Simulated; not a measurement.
# Ag4In2, r2SCAN: a self-consistent calculation at fixed positions

Program: an electronic-structure code (development build), plane waves with its own PAW datasets. The cell is a known structure type with other elements put in, at an estimated volume. It was generated, and needn't be a real material.

## Input

Lengths are in Å, energies in eV and positions fractional. Keys for the starting density, mixing and convergence are left out.

```yaml
crystal:
  lattice:
    - [2.301708, 3.986673, 0.0]
    - [-2.301708, 3.986673, 0.0]
    - [0.0, 0.0, 5.609473]
  atoms:
    - { symbol: Ag, position: [0.3333, 0.3334, 0.25] }
    - { symbol: Ag, position: [0.6666, 0.6667, 0.75] }
    - { symbol: Ag, position: [0.0, 0.0, 0.0] }
    - { symbol: Ag, position: [0.0, 0.0, 0.5] }
    - { symbol: In, position: [0.3333, 0.3334, 0.75] }
    - { symbol: In, position: [0.6666, 0.6667, 0.25] }
kpoints:
  mp_grid: { grid: [5, 5, 3], shift: [0.0, 0.0, 0.5] }
magnetization:
  spin_polarized: false
scf:
  occupations: { method: fermi_dirac }
  lower_state_search: "off"
hamiltonian:
  pseudopotentials: { kind: paw }
  xc: r2scan
basis:
  ecutwfc: 500
```

## Result

- Free energy: -41639.0088 eV per cell, -6939.8348 eV per atom (its zero depends on the PAW datasets)
- Energy extrapolated to zero smearing: -41638.9809 eV per cell
- Valence electrons: 102
- k-points at the start of the run: 18
- Spin: not polarised

Electrons near each atom are the smooth valence density's integral over a sphere (radii in Å: Ag 1.40, In 1.40). The spheres may overlap, only waves up to 11 Å⁻¹ are summed, and the values aren't ionic charges.

| Atom | Electrons |
|---|---|
| Ag 1 | 18.30 |
| Ag 2 | 18.30 |
| Ag 3 | 18.16 |
| Ag 4 | 18.16 |
| In 5 | 11.64 |
| In 6 | 11.64 |

Long-wave Fourier components of the smooth valence density, as its integral over the cell times exp(-iG·r), in electrons:

| h k l | d, Å | Re | Im |
|---|---|---|---|
| 0 1 0 | 3.987 | 5.63 | 0.01 |
| 1 0 0 | 3.987 | 5.63 | -0.01 |
| 1 1 0 | 3.987 | 5.64 | 0.00 |
| 0 1 1 | 3.250 | -9.12 | 0.00 |
| 0 1 -1 | 3.250 | 9.12 | 0.00 |
| 1 0 1 | 3.250 | -9.12 | 0.00 |
| 1 0 -1 | 3.250 | 9.12 | 0.00 |
| 1 1 1 | 3.250 | 9.12 | 0.00 |
| 1 1 -1 | 3.250 | -9.12 | 0.00 |
| 0 0 2 | 2.805 | -14.2 | 0.00 |
| 1 -1 0 | 2.302 | 51.1 | 0.02 |
| 1 2 0 | 2.302 | 51.1 | -0.01 |
| 2 1 0 | 2.302 | 51.1 | 0.01 |
| 0 1 2 | 2.294 | 35.4 | 0.00 |

This state isn't known to be the ground state.
